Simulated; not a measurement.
# Ag5Sr, a composed functional: a self-consistent calculation at fixed positions

Program: an electronic-structure code (development build), plane waves with its own PAW datasets. The cell is strained, with displaced atoms. It was generated, and needn't be a real material.

## Input

Lengths are in Å, energies in eV and positions fractional. Keys for the starting density, mixing and convergence are left out.

```yaml
crystal:
  lattice:
    - [2.853206, 4.888517, 0.021947]
    - [-2.83666, 4.878964, 0.028597]
    - [-0.005412, 0.023751, 4.59398]
  atoms:
    - { symbol: Ag, position: [0.361818, 0.327401, 0.046609] }
    - { symbol: Ag, position: [0.663695, 0.677554, 0.983907] }
    - { symbol: Ag, position: [0.494474, 0.514889, 0.466505] }
    - { symbol: Ag, position: [0.5245, 0.939073, 0.434429] }
    - { symbol: Ag, position: [0.019571, 0.469158, 0.477287] }
    - { symbol: Sr, position: [0.998889, 0.995234, 0.022506] }
kpoints:
  mp_grid: { grid: [4, 4, 4], shift: [0.5, 0.5, 0.5] }
magnetization:
  spin_polarized: false
scf:
  occupations: { method: fermi_dirac }
  lower_state_search: "off"
hamiltonian:
  pseudopotentials: { kind: paw }
  xc:
    exchange: { pbe: { weight: 1.0, kappa: 1.234, mu: 0.2193 } }
    correlation: pbe
basis:
  ecutwfc: 420
```

## Result

- Free energy: -41528.3948 eV per cell, -6921.3991 eV per atom (its zero depends on the PAW datasets)
- Energy extrapolated to zero smearing: -41528.3524 eV per cell
- Valence electrons: 105
- k-points at the start of the run: 32
- Spin: not polarised

Electrons near each atom are the smooth valence density's integral over a sphere (radii in Å: Ag 1.40, Sr 1.40). The spheres may overlap, only waves up to 11 Å⁻¹ are summed, and the values aren't ionic charges.

| Atom | Electrons |
|---|---|
| Ag 1 | 18.21 |
| Ag 2 | 18.21 |
| Ag 3 | 18.25 |
| Ag 4 | 18.31 |
| Ag 5 | 18.13 |
| Sr 6 | 8.01 |

Long-wave Fourier components of the smooth valence density, as its integral over the cell times exp(-iG·r), in electrons:

| h k l | d, Å | Re | Im |
|---|---|---|---|
| 1 0 0 | 4.924 | -27.8 | 1.48 |
| 0 1 0 | 4.909 | -24.6 | 4.87 |
| 1 1 0 | 4.883 | -23.4 | -4.06 |
| 0 0 1 | 4.594 | -8.00 | -15.8 |
| 0 1 1 | 3.366 | 5.29 | -2.34 |
| 1 0 1 | 3.364 | -1.69 | 9.33 |
| 1 1 1 | 3.364 | 8.54 | 9.87 |
| 1 0 -1 | 3.354 | 5.65 | -5.51 |
| 0 1 -1 | 3.342 | 10.8 | -2.67 |
| 1 1 -1 | 3.329 | 1.94 | 1.08 |
| 1 -1 0 | 2.845 | 18.3 | 9.86 |
| 2 1 0 | 2.830 | 15.7 | -2.18 |
| 1 2 0 | 2.822 | 18.0 | -4.33 |
| 2 0 0 | 2.462 | 27.8 | -3.93 |

This state isn't known to be the ground state.
